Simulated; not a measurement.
# Ca2Ti2Si2O10, a composed functional +U: a self-consistent calculation at fixed positions

Program: an electronic-structure code (development build), plane waves with its own PAW datasets. The cell matches entry 9001330 of the Crystallography Open Database, at 0.983 times its volume per atom.

## Input

Lengths are in Å, energies in eV and positions fractional. Keys for the starting density, mixing and convergence are left out.

```yaml
crystal:
  lattice:
    - [3.24618467, 4.31349837, 0.0]
    - [3.24618467, -4.31349837, 0.0]
    - [2.8400984, 0.0, -6.40602978]
  atoms:
    - { symbol: Ca, position: [0.1669, 0.8331, 0.25] }
    - { symbol: Ca, position: [0.8331, 0.1669, 0.75] }
    - { symbol: Ti, position: [0.5, 0.5, 0.0] }
    - { symbol: Ti, position: [0.5, 0.5, 0.5] }
    - { symbol: Si, position: [0.1835, 0.8165, 0.75] }
    - { symbol: Si, position: [0.8165, 0.1835, 0.25] }
    - { symbol: O, position: [0.5725, 0.4275, 0.75] }
    - { symbol: O, position: [0.4275, 0.5725, 0.25] }
    - { symbol: O, position: [0.2545, 0.1209, 0.5885] }
    - { symbol: O, position: [0.8791, 0.7455, 0.9115] }
    - { symbol: O, position: [0.7455, 0.8791, 0.4115] }
    - { symbol: O, position: [0.1209, 0.2545, 0.0885] }
    - { symbol: O, position: [0.3938, 0.813, 0.8814] }
    - { symbol: O, position: [0.187, 0.6062, 0.6186] }
    - { symbol: O, position: [0.6062, 0.187, 0.1186] }
    - { symbol: O, position: [0.813, 0.3938, 0.3814] }
kpoints:
  mp_grid: { grid: [4, 4, 3], shift: [0.0, 0.0, 0.5] }
magnetization:
  spin_polarized: true
scf:
  occupations: { method: fermi_dirac }
hamiltonian:
  pseudopotentials: { kind: paw }
  xc:
    exchange: { pbe: { weight: 1.0, kappa: 0.485, mu: 0.1748 } }
    correlation: { pbesol: 1.0 }
  hubbard:
    projectors: all-electron-ortho-atomic
    sites: [{ species: Ti, l: d, u_eff: 3.03 }]
basis:
  ecutwfc: 420
```

## Result

- Free energy: -15497.6120 eV per cell, -968.6008 eV per atom (its zero depends on the PAW datasets)
- Energy extrapolated to zero smearing: -15497.6120 eV per cell
- Valence electrons: 112
- k-points at the start of the run: 17
- Spin: collinear, with every site's spin moment under 0.01 μB

Electrons near each atom are the smooth valence density's integral over a sphere (radii in Å: Ca 1.40, Ti 1.40, Si 1.40, O 0.95). The spheres may overlap, only waves up to 11 Å⁻¹ are summed, and the values aren't ionic charges.

| Atom | Electrons |
|---|---|
| Ca 1 | 8.59 |
| Ca 2 | 8.59 |
| Ti 3 | 12.15 |
| Ti 4 | 12.15 |
| Si 5 | 7.27 |
| Si 6 | 7.27 |
| O 7 | 5.81 |
| O 8 | 5.81 |
| O 9 | 5.86 |
| O 10 | 5.86 |
| O 11 | 5.86 |
| O 12 | 5.86 |
| O 13 | 5.87 |
| O 14 | 5.87 |
| O 15 | 5.87 |
| O 16 | 5.87 |

Long-wave Fourier components of the smooth valence density, as its integral over the cell times exp(-iG·r), in electrons:

| h k l | d, Å | Re | Im |
|---|---|---|---|
| 0 1 0 | 4.890 | -16.0 | 0.00 |
| 1 0 0 | 4.890 | -16.0 | 0.00 |
| 0 1 1 | 4.721 | 3.16 | 0.00 |
| 1 0 1 | 4.721 | -3.16 | 0.00 |
| 1 -1 0 | 4.314 | 10.2 | 0.00 |
| 1 -1 1 | 3.578 | 0.19 | 0.00 |
| 1 -1 -1 | 3.578 | -0.19 | 0.00 |
| 0 1 -1 | 3.380 | 1.19 | 0.00 |
| 1 0 -1 | 3.380 | -1.19 | 0.00 |
| 0 1 2 | 3.216 | -27.8 | 0.00 |
| 1 0 2 | 3.216 | -27.8 | 0.00 |
| 0 0 2 | 3.203 | 1.05 | 0.00 |
| 1 1 0 | 2.968 | 28.1 | 0.00 |
| 1 1 2 | 2.820 | -6.94 | 0.00 |

This state isn't known to be the ground state.
